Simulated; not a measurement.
# Er3Bi, a composed functional: a self-consistent calculation at fixed positions

Program: an electronic-structure code (development build), plane waves with its own PAW datasets. The cell is a known structure type with other elements put in, at an estimated volume. It was generated, and needn't be a real material.

## Input

Lengths are in Å, energies in eV and positions fractional. Keys for the starting density, mixing and convergence are left out.

```yaml
crystal:
  lattice:
    - [4.78003778, 0.0, 0.0]
    - [0.0, 4.78003778, 0.0]
    - [0.0, 0.0, 4.78003778]
  atoms:
    - { symbol: Er, position: [0.0, 0.5, 0.5] }
    - { symbol: Er, position: [0.5, 0.0, 0.5] }
    - { symbol: Er, position: [0.5, 0.5, 0.0] }
    - { symbol: Bi, position: [0.0, 0.0, 0.0] }
kpoints:
  mp_grid: { grid: [2, 2, 2], shift: [0, 0, 0] }
magnetization:
  spin_polarized: false
scf:
  occupations: { method: fermi_dirac }
hamiltonian:
  pseudopotentials: { kind: paw }
  xc: { exchange: pbesol, correlation: pbesol, exx: { coeff: 0.385 } }
basis:
  ecutwfc: 420
```

## Result

The hybrid ran on the mesh above. Its free energy and density were then corrected to a 4×4×4 mesh, by adding the change that a PBEsol run showed between the two meshes.

- Free energy: -48359.1656 eV per cell, -12089.7914 eV per atom (its zero depends on the PAW datasets)
- Valence electrons: 81
- Spin: not polarised

Electrons near each atom are the smooth valence density's integral over a sphere (radii in Å: Er 1.40, Bi 1.40). The spheres may overlap, only waves up to 11 Å⁻¹ are summed, and the values aren't ionic charges.

| Atom | Electrons |
|---|---|
| Er 1 | 20.16 |
| Er 2 | 20.16 |
| Er 3 | 20.16 |
| Bi 4 | 13.07 |

Long-wave Fourier components of the smooth valence density, as its integral over the cell times exp(-iG·r), in electrons:

| h k l | d, Å | Re | Im |
|---|---|---|---|
| 0 0 1 | 4.780 | -6.84 | 0.00 |
| 0 1 0 | 4.780 | -6.84 | 0.00 |
| 1 0 0 | 4.780 | -6.84 | 0.00 |
| 0 1 1 | 3.380 | -6.62 | 0.00 |
| 0 1 -1 | 3.380 | -6.62 | 0.00 |
| 1 0 1 | 3.380 | -6.62 | 0.00 |
| 1 0 -1 | 3.380 | -6.62 | 0.00 |
| 1 1 0 | 3.380 | -6.62 | 0.00 |
| 1 -1 0 | 3.380 | -6.62 | 0.00 |
| 1 1 1 | 2.760 | 48.7 | 0.00 |
| 1 1 -1 | 2.760 | 48.7 | 0.00 |
| 1 -1 1 | 2.760 | 48.7 | 0.00 |
| 1 -1 -1 | 2.760 | 48.7 | 0.00 |
| 0 0 2 | 2.390 | 43.2 | 0.00 |

This state isn't known to be the ground state.
